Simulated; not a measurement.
# Ni4Tb2Ge4, PBE: a self-consistent calculation at fixed positions

Program: an electronic-structure code (development build), plane waves with its own PAW datasets. The cell is a known structure type with other elements put in, at an estimated volume. It was generated, and needn't be a real material.

## Input

Lengths are in Å, energies in eV and positions fractional. Keys for the starting density, mixing and convergence are left out.

```yaml
crystal:
  lattice:
    - [3.91096562, 3.91096562, 0.0]
    - [5.86644892, 1.95548331, -5.17815412]
    - [1.95548331, 5.86644892, -5.17815412]
  atoms:
    - { symbol: Ni, position: [0.25, 0.0, 0.5] }
    - { symbol: Ni, position: [0.75, 0.5, 0.0] }
    - { symbol: Ni, position: [0.25, 0.5, 0.0] }
    - { symbol: Ni, position: [0.75, 0.0, 0.5] }
    - { symbol: Tb, position: [0.0, 0.0, 0.0] }
    - { symbol: Tb, position: [0.5, 0.5, 0.5] }
    - { symbol: Ge, position: [0.25, 0.125, 0.125] }
    - { symbol: Ge, position: [0.75, 0.625, 0.625] }
    - { symbol: Ge, position: [0.25, 0.375, 0.375] }
    - { symbol: Ge, position: [0.75, 0.875, 0.875] }
kpoints:
  mp_grid: { grid: [5, 4, 4], shift: [0.0, 0.0, 0.0] }
magnetization:
  spin_polarized: true
scf:
  occupations: { method: methfessel_paxton, width: 0.0893 }
hamiltonian:
  pseudopotentials: { kind: paw }
  xc: pbe
basis:
  ecutwfc: 420
```

## Result

- Free energy: -60432.6431 eV per cell, -6043.2643 eV per atom (its zero depends on the PAW datasets)
- Energy extrapolated to zero smearing: -60432.6456 eV per cell
- Valence electrons: 166
- k-points at the start of the run: 42 (the crystal's symmetry wasn't imposed)
- Spin: collinear
- Total spin moment of the cell: about 0.0 μB

Electrons near each atom are the smooth valence density's integral over a sphere (radii in Å: Ni 1.38, Tb 1.40, Ge 1.40). The spheres may overlap, only waves up to 11 Å⁻¹ are summed, and the values aren't ionic charges. The spin moments are the program's own, from other spheres that don't overlap.

| Atom | Electrons | Spin moment, μB |
|---|---|---|
| Ni 1 | 17.91 | 0.00 |
| Ni 2 | 17.91 | 0.00 |
| Ni 3 | 17.91 | 0.00 |
| Ni 4 | 17.91 | 0.00 |
| Tb 5 | 16.77 | 5.92 |
| Tb 6 | 16.77 | -5.92 |
| Ge 7 | 13.41 | 0.00 |
| Ge 8 | 13.41 | 0.00 |
| Ge 9 | 13.41 | 0.00 |
| Ge 10 | 13.41 | 0.00 |

Long-wave Fourier components of the smooth valence density, as its integral over the cell times exp(-iG·r), in electrons:

| h k l | d, Å | Re | Im |
|---|---|---|---|
| 0 1 1 | 5.178 | -33.9 | 0.00 |
| 1 1 2 | 3.659 | -3.92 | 0.00 |
| 1 2 1 | 3.659 | -3.92 | 0.00 |
| 1 0 1 | 3.659 | -3.92 | 0.00 |
| 1 1 0 | 3.659 | -3.92 | 0.00 |
| 2 2 2 | 2.765 | 5.98 | 0.00 |
| 0 1 -1 | 2.765 | 5.98 | 0.00 |
| 0 2 2 | 2.589 | 35.0 | 0.00 |
| 1 3 2 | 2.588 | 45.2 | 0.00 |
| 1 2 3 | 2.588 | 45.2 | 0.00 |
| 1 0 -1 | 2.588 | 45.2 | 0.00 |
| 1 -1 0 | 2.588 | 45.2 | 0.00 |
| 2 3 3 | 2.439 | 67.6 | 0.00 |
| 0 0 2 | 2.439 | 67.6 | 0.00 |

This state isn't known to be the ground state. An open f shell has many self-consistent states, and a run often ends in a higher one.
